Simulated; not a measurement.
# H, PBE: a self-consistent calculation at fixed positions

Program: an electronic-structure code (development build), plane waves with its own PAW datasets. The system is an isolated atom, molecule or cluster in a periodic box.

## Input

Lengths are in Å, energies in eV and positions fractional. Keys for the starting density, mixing and convergence are left out.

```yaml
crystal:
  lattice:
    - [8.876716, 0.0, 0.0]
    - [0.0, 6.302731, 0.0]
    - [0.0, 0.0, 6.677163]
  atoms:
    - { symbol: H, position: [0.337874, 0.844013, 0.601621] }
kpoints:
  mp_grid: { grid: [1, 1, 1], shift: [0.0, 0.0, 0.0] }
magnetization:
  spin_polarized: false
scf:
  occupations: { method: fermi_dirac }
  lower_state_search: "off"
hamiltonian:
  pseudopotentials: { kind: paw }
  xc: pbe
basis:
  ecutwfc: 420
```

## Result

- Free energy: -12.6369 eV per cell, -12.6369 eV per atom (its zero depends on the PAW datasets)
- Energy extrapolated to zero smearing: -12.5676 eV per cell
- Valence electrons: 1
- k-points at the start of the run: 1
- Spin: not polarised

Electrons near each atom are the smooth valence density's integral over a sphere (radii in Å: H 0.66). The spheres may overlap, only waves up to 11 Å⁻¹ are summed, and the values aren't ionic charges.

| Atom | Electrons |
|---|---|
| H 1 | 0.41 |

Long-wave Fourier components of the smooth valence density, as its integral over the cell times exp(-iG·r), in electrons:

| h k l | d, Å | Re | Im |
|---|---|---|---|
| 1 0 0 | 8.877 | -0.48 | -0.78 |
| 0 0 1 | 6.677 | -0.69 | 0.51 |
| 0 1 0 | 6.303 | 0.47 | 0.70 |
| 1 0 1 | 5.336 | 0.74 | 0.30 |
| 1 0 -1 | 5.336 | -0.07 | 0.80 |
| 1 1 0 | 5.139 | 0.33 | -0.71 |
| 1 -1 0 | 5.139 | -0.79 | -0.03 |
| 0 1 1 | 4.583 | -0.70 | -0.25 |
| 0 1 -1 | 4.583 | 0.04 | -0.74 |
| 2 0 0 | 4.438 | -0.33 | 0.65 |
| 1 1 1 | 4.072 | 0.14 | 0.68 |
| 1 1 -1 | 4.072 | -0.61 | 0.33 |
| 1 -1 1 | 4.072 | 0.57 | -0.39 |
| 1 -1 -1 | 4.072 | 0.54 | 0.43 |

This state isn't known to be the ground state.
